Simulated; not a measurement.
# PdCs2I6, PBE: a self-consistent calculation at fixed positions

Program: an electronic-structure code (development build), plane waves with its own PAW datasets. The cell is strained, with displaced atoms. It was generated, and needn't be a real material.

## Input

Lengths are in Å, energies in eV and positions fractional. Keys for the starting density, mixing and convergence are left out.

```yaml
crystal:
  lattice:
    - [-4.457828, 4.621346, 4.714393]
    - [4.591202, -4.472546, 4.69939]
    - [4.627092, 4.64181, -4.569667]
  atoms:
    - { symbol: Pd, position: [0.99347, 0.993101, 0.998136] }
    - { symbol: Cs, position: [0.765312, 0.247473, 0.513181] }
    - { symbol: Cs, position: [0.247794, 0.750552, 0.506498] }
    - { symbol: I, position: [0.792215, 0.78384, 0.574489] }
    - { symbol: I, position: [0.783281, 0.193837, 0.991632] }
    - { symbol: I, position: [0.219532, 0.212523, 0.425666] }
    - { symbol: I, position: [0.221158, 0.801625, 0.005515] }
    - { symbol: I, position: [0.658514, 0.6476, 0.005692] }
    - { symbol: I, position: [0.347816, 0.35595, 0.002421] }
kpoints:
  mp_grid: { grid: [3, 3, 3], shift: [0.0, 0.5, 0.5] }
magnetization:
  spin_polarized: false
scf:
  occupations: { method: fermi_dirac, width: 0.122 }
  lower_state_search: "off"
hamiltonian:
  pseudopotentials: { kind: paw }
  xc: pbe
basis:
  ecutwfc: 420
```

## Result

- Free energy: -63398.7946 eV per cell, -7044.3105 eV per atom (its zero depends on the PAW datasets)
- Energy extrapolated to zero smearing: -63398.7779 eV per cell
- Valence electrons: 138
- k-points at the start of the run: 14
- Spin: not polarised

Electrons near each atom are the smooth valence density's integral over a sphere (radii in Å: Pd 1.40, Cs 1.40, I 1.40). The spheres may overlap, only waves up to 11 Å⁻¹ are summed, and the values aren't ionic charges.

| Atom | Electrons |
|---|---|
| Pd 1 | 17.10 |
| Cs 2 | 6.68 |
| Cs 3 | 6.68 |
| I 4 | 15.06 |
| I 5 | 15.09 |
| I 6 | 15.05 |
| I 7 | 15.08 |
| I 8 | 14.99 |
| I 9 | 15.00 |

Long-wave Fourier components of the smooth valence density, as its integral over the cell times exp(-iG·r), in electrons:

| h k l | d, Å | Re | Im |
|---|---|---|---|
| 1 0 0 | 6.701 | 12.9 | 0.62 |
| 0 1 0 | 6.674 | 14.9 | 1.13 |
| 0 0 1 | 6.649 | 35.8 | 0.56 |
| 0 1 -1 | 6.499 | 13.3 | 0.35 |
| 1 0 -1 | 6.493 | 13.0 | -0.06 |
| 1 -1 0 | 6.414 | 36.6 | -0.38 |
| 1 1 -1 | 4.704 | 49.2 | -0.06 |
| 1 -1 1 | 4.628 | 4.31 | -0.32 |
| 1 -1 -1 | 4.606 | 5.51 | 2.37 |
| 1 1 0 | 3.918 | 17.1 | 1.66 |
| 1 0 1 | 3.891 | -12.5 | 1.98 |
| 0 1 1 | 3.879 | -7.38 | 1.33 |
| 2 0 -1 | 3.797 | 15.5 | -0.04 |
| 0 2 -1 | 3.789 | 20.7 | 1.82 |

This state isn't known to be the ground state.
